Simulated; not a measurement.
# C4W8, a composed functional: a self-consistent calculation at fixed positions

Program: an electronic-structure code (development build), plane waves with its own PAW datasets. The cell is disordered. It was generated, and needn't be a real material.

## Input

Lengths are in Å, energies in eV and positions fractional. Keys for the starting density, mixing and convergence are left out.

```yaml
crystal:
  lattice:
    - [5.01734, -1.056723, 1.469218]
    - [-0.109456, 5.402434, 0.368731]
    - [0.290764, 0.202793, 6.17326]
  atoms:
    - { symbol: C, position: [0.616592, 0.916633, 0.071256] }
    - { symbol: C, position: [0.133801, 0.950927, 0.713171] }
    - { symbol: C, position: [0.884238, 0.745447, 0.665307] }
    - { symbol: C, position: [0.661478, 0.091465, 0.394508] }
    - { symbol: W, position: [0.582, 0.439837, 0.054051] }
    - { symbol: W, position: [0.037103, 0.179544, 0.983534] }
    - { symbol: W, position: [0.408063, 0.373755, 0.571706] }
    - { symbol: W, position: [0.805153, 0.756573, 0.296331] }
    - { symbol: W, position: [0.075852, 0.403012, 0.336409] }
    - { symbol: W, position: [0.71738, 0.131366, 0.729196] }
    - { symbol: W, position: [0.273827, 0.982617, 0.339812] }
    - { symbol: W, position: [0.277009, 0.76076, 0.960256] }
kpoints:
  mp_grid: { grid: [4, 4, 3], shift: [0.5, 0.0, 0.0] }
magnetization:
  spin_polarized: false
scf:
  occupations: { method: fermi_dirac }
  lower_state_search: "off"
hamiltonian:
  pseudopotentials: { kind: paw }
  xc: { exchange: { rpbe: 0.26, rpw86: 0.74 }, correlation: pbe }
basis:
  ecutwfc: 420
```

## Result

- Free energy: -84541.4077 eV per cell, -7045.1173 eV per atom (its zero depends on the PAW datasets)
- Energy extrapolated to zero smearing: -84541.2741 eV per cell
- Valence electrons: 128
- k-points at the start of the run: 24
- Spin: not polarised

Electrons near each atom are the smooth valence density's integral over a sphere (radii in Å: C 1.06, W 1.40). The spheres may overlap, only waves up to 11 Å⁻¹ are summed, and the values aren't ionic charges.

| Atom | Electrons |
|---|---|
| C 1 | 4.01 |
| C 2 | 3.99 |
| C 3 | 3.59 |
| C 4 | 3.83 |
| W 5 | 12.45 |
| W 6 | 12.76 |
| W 7 | 12.62 |
| W 8 | 12.91 |
| W 9 | 12.83 |
| W 10 | 12.79 |
| W 11 | 12.84 |
| W 12 | 12.76 |

Long-wave Fourier components of the smooth valence density, as its integral over the cell times exp(-iG·r), in electrons:

| h k l | d, Å | Re | Im |
|---|---|---|---|
| 0 0 1 | 5.784 | 4.14 | -11.4 |
| 0 1 0 | 5.228 | 6.05 | -9.00 |
| 1 0 0 | 4.915 | 0.15 | -3.95 |
| 1 0 1 | 4.598 | -3.00 | -5.44 |
| 0 1 1 | 4.264 | 9.49 | 10.7 |
| 1 -1 0 | 4.113 | 5.48 | -0.67 |
| 1 -1 1 | 3.615 | -7.45 | 1.29 |
| 0 1 -1 | 3.582 | -8.02 | -0.46 |
| 1 1 1 | 3.310 | 7.13 | 3.93 |
| 1 0 -1 | 3.240 | 3.07 | 5.02 |
| 1 1 0 | 3.213 | 5.68 | 1.11 |
| 1 -1 -1 | 3.139 | 0.10 | 10.7 |
| 1 0 2 | 2.975 | 0.52 | 0.74 |
| 0 0 2 | 2.892 | 2.65 | 6.99 |

This state isn't known to be the ground state.
